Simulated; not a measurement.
# Mn2Cl2Ni5As, r2SCAN: a self-consistent calculation at fixed positions

Program: an electronic-structure code (development build), plane waves with its own PAW datasets. The cell is a stack of two films. It was generated, and needn't be a real material.

## Input

Lengths are in Å, energies in eV and positions fractional. Keys for the starting density, mixing and convergence are left out.

```yaml
crystal:
  lattice:
    - [6.241765, -0.020891, 0.007858]
    - [-0.011988, 3.607024, 0.004511]
    - [0.008781, 0.008784, 6.982482]
  atoms:
    - { symbol: Mn, position: [0.961314, 0.856711, 0.291501], spin: 4.5 }
    - { symbol: Cl, position: [0.796387, 0.33217, 0.087799] }
    - { symbol: Cl, position: [0.297628, 0.865419, 0.11256] }
    - { symbol: Ni, position: [0.407343, 0.880645, 0.862533], spin: 2.0 }
    - { symbol: Ni, position: [0.403705, 0.362676, 0.616409], spin: 2.0 }
    - { symbol: Ni, position: [0.846097, 0.841628, 0.852926], spin: 2.0 }
    - { symbol: Ni, position: [0.849767, 0.32552, 0.602366], spin: 2.0 }
    - { symbol: Ni, position: [0.13503, 0.848317, 0.597363], spin: 2.0 }
    - { symbol: As, position: [0.617436, 0.871659, 0.605201] }
    - { symbol: Mn, position: [0.129888, 0.351732, 0.881789], spin: 4.5 }
kpoints:
  mp_grid: { grid: [3, 5, 3], shift: [0.0, 0.0, 0.5] }
magnetization:
  spin_polarized: true
scf:
  occupations: { method: gaussian, width: 0.0424 }
hamiltonian:
  pseudopotentials: { kind: paw }
  xc: r2scan
basis:
  ecutwfc: 500
```

## Result

- Free energy: -44066.7583 eV per cell, -4406.6758 eV per atom (its zero depends on the PAW datasets)
- Energy extrapolated to zero smearing: -44066.7570 eV per cell
- Valence electrons: 149
- k-points at the start of the run: 23
- Spin: collinear
- Total spin moment of the cell: about 9.7 μB

Electrons near each atom are the smooth valence density's integral over a sphere (radii in Å: Mn 1.40, Cl 1.28, Ni 1.38, As 1.40). The spheres may overlap, only waves up to 11 Å⁻¹ are summed, and the values aren't ionic charges. The spin moments are the program's own, from other spheres that don't overlap.

| Atom | Electrons | Spin moment, μB |
|---|---|---|
| Mn 1 | 14.02 | 4.06 |
| Cl 2 | 6.34 | 0.08 |
| Cl 3 | 6.67 | 0.05 |
| Ni 4 | 18.58 | 0.13 |
| Ni 5 | 17.99 | 0.11 |
| Ni 6 | 17.91 | 0.32 |
| Ni 7 | 17.91 | 0.16 |
| Ni 8 | 17.75 | 0.59 |
| As 9 | 14.79 | -0.02 |
| Mn 10 | 14.39 | 3.87 |

Long-wave Fourier components of the smooth valence density, as its integral over the cell times exp(-iG·r), in electrons:

| h k l | d, Å | Re | Im |
|---|---|---|---|
| 0 0 1 | 6.982 | -13.4 | 55.1 |
| 1 0 0 | 6.242 | 15.0 | -1.58 |
| 1 0 1 | 4.659 | 5.69 | -16.6 |
| 1 0 -1 | 4.648 | -3.79 | 5.93 |
| 0 1 0 | 3.607 | 19.7 | 17.3 |
| 0 0 2 | 3.491 | 0.57 | -15.3 |
| 0 1 1 | 3.208 | 5.49 | 8.48 |
| 0 1 -1 | 3.201 | 3.95 | 5.09 |
| 1 -1 0 | 3.132 | -0.23 | -1.12 |
| 2 0 0 | 3.121 | 3.11 | 26.3 |
| 1 1 0 | 3.114 | 1.05 | 4.18 |
| 1 0 2 | 3.050 | -3.36 | 7.54 |
| 1 0 -2 | 3.044 | -8.33 | -14.0 |
| 1 -1 -1 | 2.859 | 10.2 | 15.6 |

This state isn't known to be the ground state.
